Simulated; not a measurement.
# Rb2Cu6S4, PBE: a self-consistent calculation at fixed positions

Program: an electronic-structure code (development build), plane waves with its own PAW datasets. The cell is strained, with displaced atoms. It was generated, and needn't be a real material.

## Input

Lengths are in Å, energies in eV and positions fractional. Keys for the starting density, mixing and convergence are left out.

```yaml
crystal:
  lattice:
    - [-0.131204, 4.040543, 0.013339]
    - [7.444219, -2.26685, -0.019044]
    - [3.165333, -0.131552, -7.611412]
  atoms:
    - { symbol: Rb, position: [0.202819, 0.300214, 0.953522] }
    - { symbol: Rb, position: [0.898452, 0.736305, 0.031107] }
    - { symbol: Cu, position: [0.59628, 0.209276, 0.368708] }
    - { symbol: Cu, position: [0.472278, 0.817152, 0.635119] }
    - { symbol: Cu, position: [0.716044, 0.402146, 0.553029] }
    - { symbol: Cu, position: [0.353454, 0.633212, 0.441561] }
    - { symbol: Cu, position: [0.057306, 0.150918, 0.615826] }
    - { symbol: Cu, position: [0.924869, 0.87221, 0.400485] }
    - { symbol: S, position: [0.473452, 0.934173, 0.267329] }
    - { symbol: S, position: [0.524335, 0.039524, 0.746445] }
    - { symbol: S, position: [0.163703, 0.393206, 0.330012] }
    - { symbol: S, position: [0.82864, 0.640212, 0.682806] }
kpoints:
  mp_grid: { grid: [5, 3, 3], shift: [0.5, 0.0, 0.5] }
magnetization:
  spin_polarized: false
scf:
  occupations: { method: fermi_dirac }
  lower_state_search: "off"
hamiltonian:
  pseudopotentials: { kind: paw }
  xc: pbe
basis:
  ecutwfc: 420
```

## Result

- Free energy: -49898.5198 eV per cell, -4158.2100 eV per atom (its zero depends on the PAW datasets)
- Energy extrapolated to zero smearing: -49898.5187 eV per cell
- Valence electrons: 156
- k-points at the start of the run: 23
- Spin: not polarised

Electrons near each atom are the smooth valence density's integral over a sphere (radii in Å: Rb 1.40, Cu 1.40, S 1.32). The spheres may overlap, only waves up to 11 Å⁻¹ are summed, and the values aren't ionic charges.

| Atom | Electrons |
|---|---|
| Rb 1 | 7.49 |
| Rb 2 | 7.49 |
| Cu 3 | 18.58 |
| Cu 4 | 18.86 |
| Cu 5 | 18.60 |
| Cu 6 | 18.93 |
| Cu 7 | 18.76 |
| Cu 8 | 18.90 |
| S 9 | 5.57 |
| S 10 | 5.52 |
| S 11 | 5.46 |
| S 12 | 5.47 |

Long-wave Fourier components of the smooth valence density, as its integral over the cell times exp(-iG·r), in electrons:

| h k l | d, Å | Re | Im |
|---|---|---|---|
| 0 0 1 | 7.606 | -76.9 | 2.12 |
| 0 1 0 | 6.800 | 7.62 | 2.27 |
| 0 1 1 | 6.450 | -0.15 | 0.61 |
| 0 1 -1 | 4.312 | -1.43 | -2.46 |
| 0 1 2 | 4.048 | -19.6 | 1.39 |
| 1 -1 0 | 3.930 | -0.04 | 6.80 |
| 1 0 0 | 3.807 | -10.5 | 8.99 |
| 0 0 2 | 3.803 | 25.5 | 2.09 |
| 0 2 1 | 3.675 | 11.0 | -1.24 |
| 1 -1 -1 | 3.672 | 17.4 | -9.26 |
| 1 0 1 | 3.552 | 15.4 | -8.86 |
| 0 2 0 | 3.400 | -28.9 | 6.75 |
| 1 -1 1 | 3.335 | -4.07 | -3.93 |
| 1 0 -1 | 3.274 | 9.47 | -11.1 |

This state isn't known to be the ground state.
